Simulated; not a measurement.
# La2Mg2AlC, r2SCAN: a self-consistent calculation at fixed positions

Program: an electronic-structure code (development build), plane waves with its own PAW datasets. The cell is a known structure type with other elements put in, then strained and with its atoms displaced. It was generated, and needn't be a real material.

## Input

Lengths are in Å, energies in eV and positions fractional. Keys for the starting density, mixing and convergence are left out.

```yaml
crystal:
  lattice:
    - [-2.238438, 3.003828, 4.780735]
    - [4.443723, 0.159298, -0.122428]
    - [2.471292, 3.175991, -4.78939]
  atoms:
    - { symbol: La, position: [0.179138, 0.714747, 0.805748] }
    - { symbol: La, position: [0.827661, 0.265105, 0.202838] }
    - { symbol: Mg, position: [0.311807, 0.031907, 0.323642] }
    - { symbol: Mg, position: [0.712486, 0.020497, 0.696426] }
    - { symbol: Al, position: [0.490866, 0.491967, 0.49112] }
    - { symbol: C, position: [0.986816, 0.013002, 0.989657] }
kpoints:
  mp_grid: { grid: [4, 5, 4], shift: [0.5, 0.5, 0.0] }
magnetization:
  spin_polarized: false
scf:
  occupations: { method: fermi_dirac }
  lower_state_search: "off"
hamiltonian:
  pseudopotentials: { kind: paw }
  xc: r2scan
basis:
  ecutwfc: 500
```

## Result

- Free energy: -17171.5042 eV per cell, -2861.9174 eV per atom (its zero depends on the PAW datasets)
- Energy extrapolated to zero smearing: -17171.4530 eV per cell
- Valence electrons: 49
- k-points at the start of the run: 40
- Spin: not polarised

Electrons near each atom are the smooth valence density's integral over a sphere (radii in Å: La 1.40, Mg 1.40, Al 1.40, C 1.06). The spheres may overlap, only waves up to 11 Å⁻¹ are summed, and the values aren't ionic charges.

| Atom | Electrons |
|---|---|
| La 1 | 8.22 |
| La 2 | 8.22 |
| Mg 3 | 9.60 |
| Mg 4 | 9.93 |
| Al 5 | 2.24 |
| C 6 | 3.72 |

Long-wave Fourier components of the smooth valence density, as its integral over the cell times exp(-iG·r), in electrons:

| h k l | d, Å | Re | Im |
|---|---|---|---|
| 1 0 0 | 5.163 | 3.11 | 0.43 |
| 0 0 1 | 5.162 | -0.32 | 0.41 |
| 1 0 -1 | 4.718 | 12.2 | -0.21 |
| 1 -1 -1 | 4.098 | 10.5 | 3.26 |
| 0 1 0 | 3.927 | 15.7 | -3.08 |
| 0 1 1 | 3.730 | -13.0 | 1.19 |
| 1 -1 0 | 3.479 | -9.76 | 0.90 |
| 1 0 1 | 3.084 | 0.75 | 1.61 |
| 1 -1 -2 | 2.995 | 0.56 | -1.66 |
| 1 1 0 | 2.862 | 4.01 | 1.47 |
| 2 -1 -1 | 2.861 | 3.36 | 0.01 |
| 2 0 -1 | 2.803 | -7.75 | 0.62 |
| 1 0 -2 | 2.802 | -10.8 | -0.65 |
| 0 1 -1 | 2.743 | 3.51 | 0.66 |

This state isn't known to be the ground state.
